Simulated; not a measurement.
# Nb2Pd2K2O6, a composed functional: a self-consistent calculation at fixed positions

Program: an electronic-structure code (development build), plane waves with its own PAW datasets. The cell is a known structure type with other elements put in, at an estimated volume. It was generated, and needn't be a real material.

## Input

Lengths are in Å, energies in eV and positions fractional. Keys for the starting density, mixing and convergence are left out.

```yaml
crystal:
  lattice:
    - [0.0, 3.787743, 0.0]
    - [6.316681, -1.893871, 0.0]
    - [1.794118, 0.0, -6.846566]
  atoms:
    - { symbol: Nb, position: [0.65042, 0.30084, 0.92179] }
    - { symbol: Nb, position: [0.34958, 0.69916, 0.07821] }
    - { symbol: Pd, position: [0.00683, 0.01366, 0.22095] }
    - { symbol: Pd, position: [0.99317, 0.98634, 0.77905] }
    - { symbol: K, position: [0.35682, 0.71364, 0.5643] }
    - { symbol: K, position: [0.64318, 0.28636, 0.4357] }
    - { symbol: O, position: [0.8305, 0.661, 0.8701] }
    - { symbol: O, position: [0.1695, 0.339, 0.1299] }
    - { symbol: O, position: [0.4943, 0.9886, 0.804] }
    - { symbol: O, position: [0.5057, 0.0114, 0.196] }
    - { symbol: O, position: [0.1525, 0.305, 0.7239] }
    - { symbol: O, position: [0.8475, 0.695, 0.2761] }
kpoints:
  mp_grid: { grid: [5, 3, 3], shift: [0.0, 0.5, 0.0] }
magnetization:
  spin_polarized: false
scf:
  occupations: { method: gaussian, width: 0.0246 }
  lower_state_search: "off"
hamiltonian:
  pseudopotentials: { kind: paw }
  xc: { exchange: { pbe: 0.11, rpw86: 0.89 }, correlation: pbe }
basis:
  ecutwfc: 420
```

## Result

- Free energy: -29742.6298 eV per cell, -2478.5525 eV per atom (its zero depends on the PAW datasets)
- Energy extrapolated to zero smearing: -29742.6286 eV per cell
- Valence electrons: 116
- k-points at the start of the run: 23
- Spin: not polarised

Electrons near each atom are the smooth valence density's integral over a sphere (radii in Å: Nb 1.40, Pd 1.40, K 1.40, O 0.95). The spheres may overlap, only waves up to 11 Å⁻¹ are summed, and the values aren't ionic charges.

| Atom | Electrons |
|---|---|
| Nb 1 | 11.05 |
| Nb 2 | 11.05 |
| Pd 3 | 18.12 |
| Pd 4 | 18.12 |
| K 5 | 7.94 |
| K 6 | 7.94 |
| O 7 | 5.67 |
| O 8 | 5.67 |
| O 9 | 5.81 |
| O 10 | 5.81 |
| O 11 | 5.65 |
| O 12 | 5.65 |

Long-wave Fourier components of the smooth valence density, as its integral over the cell times exp(-iG·r), in electrons:

| h k l | d, Å | Re | Im |
|---|---|---|---|
| 0 0 1 | 6.847 | 20.9 | 0.00 |
| 0 1 0 | 6.110 | 23.1 | 0.00 |
| 0 1 1 | 5.271 | 6.85 | 0.00 |
| 0 1 -1 | 4.074 | -0.13 | 0.00 |
| 1 0 0 | 3.618 | 10.3 | 0.00 |
| 1 -1 0 | 3.618 | 10.3 | 0.00 |
| 0 0 2 | 3.423 | -24.6 | 0.00 |
| 0 1 2 | 3.373 | -24.1 | 0.00 |
| 1 0 1 | 3.303 | 0.95 | 0.00 |
| 1 -1 -1 | 3.303 | 0.95 | 0.00 |
| 1 0 -1 | 3.104 | 3.37 | 0.00 |
| 1 -1 1 | 3.104 | 3.37 | 0.00 |
| 0 2 1 | 3.097 | -2.74 | 0.00 |
| 0 2 0 | 3.055 | 0.93 | 0.00 |

This state isn't known to be the ground state.
